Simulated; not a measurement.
# Ir4B4Y2, PBE with spin-orbit coupling: a self-consistent calculation at fixed positions

Program: an electronic-structure code (development build), plane waves with its own PAW datasets. The cell is strained, with displaced atoms. It was generated, and needn't be a real material.

## Input

Lengths are in Å, energies in eV and positions fractional. Keys for the starting density, mixing and convergence are left out.

```yaml
crystal:
  lattice:
    - [0.137934, 4.661268, 2.911871]
    - [-0.023712, -4.601096, 2.815121]
    - [5.421218, 0.06459, -2.755927]
  atoms:
    - { symbol: Ir, position: [0.745025, 0.495984, 0.005433] }
    - { symbol: Ir, position: [0.00271, 0.765587, 0.518403] }
    - { symbol: Ir, position: [0.259569, 0.51629, 0.997327] }
    - { symbol: Ir, position: [0.996466, 0.238166, 0.49384] }
    - { symbol: B, position: [0.67824, 0.795417, 0.254481] }
    - { symbol: B, position: [0.061967, 0.443822, 0.25402] }
    - { symbol: B, position: [0.312762, 0.195225, 0.745117] }
    - { symbol: B, position: [0.940475, 0.549931, 0.744329] }
    - { symbol: "Y", position: [0.394969, 0.141286, 0.245537] }
    - { symbol: "Y", position: [0.625096, 0.873403, 0.749079] }
kpoints:
  mp_grid: { grid: [4, 4, 4], shift: [0.0, 0.0, 0.0] }
magnetization:
  noncollinear: true
  spin_orbit: true
scf:
  occupations: { method: fermi_dirac }
hamiltonian:
  pseudopotentials: { kind: paw_fr }
  xc: pbe
basis:
  ecutwfc: 420
```

## Result

- Free energy: -56198.1613 eV per cell, -5619.8161 eV per atom (its zero depends on the PAW datasets)
- Energy extrapolated to zero smearing: -56198.0926 eV per cell
- Valence electrons: 102
- k-points at the start of the run: 36
- Spin: spinor wavefunctions, with every site's spin moment under 0.01 μB

Electrons near each atom are the smooth valence density's integral over a sphere (radii in Å: Ir 1.40, B 1.15, Y 1.40). The spheres may overlap, only waves up to 11 Å⁻¹ are summed, and the values aren't ionic charges.

| Atom | Electrons |
|---|---|
| Ir 1 | 16.42 |
| Ir 2 | 16.53 |
| Ir 3 | 16.47 |
| Ir 4 | 16.51 |
| B 5 | 3.20 |
| B 6 | 3.11 |
| B 7 | 3.20 |
| B 8 | 3.26 |
| Y 9 | 8.86 |
| Y 10 | 8.86 |

Long-wave Fourier components of the smooth valence density, as its integral over the cell times exp(-iG·r), in electrons:

| h k l | d, Å | Re | Im |
|---|---|---|---|
| 0 0 1 | 5.473 | 0.00 | 0.86 |
| 1 -1 0 | 4.628 | 1.13 | 0.09 |
| 1 0 0 | 4.570 | 16.2 | 0.74 |
| 0 1 0 | 4.440 | -16.7 | 0.49 |
| 1 0 -1 | 4.397 | -20.7 | -1.98 |
| 0 1 -1 | 4.391 | -17.6 | -0.02 |
| 1 -1 1 | 3.595 | -8.57 | -0.08 |
| 1 -1 -1 | 3.476 | 4.47 | -0.51 |
| 1 0 1 | 3.004 | -25.9 | 1.13 |
| 0 1 1 | 2.932 | -28.5 | 1.36 |
| 0 1 -2 | 2.889 | -25.2 | 0.82 |
| 1 1 -1 | 2.861 | 1.08 | 0.06 |
| 1 0 -2 | 2.859 | 23.2 | 0.84 |
| 0 0 2 | 2.736 | 21.5 | -2.07 |

This state isn't known to be the ground state.
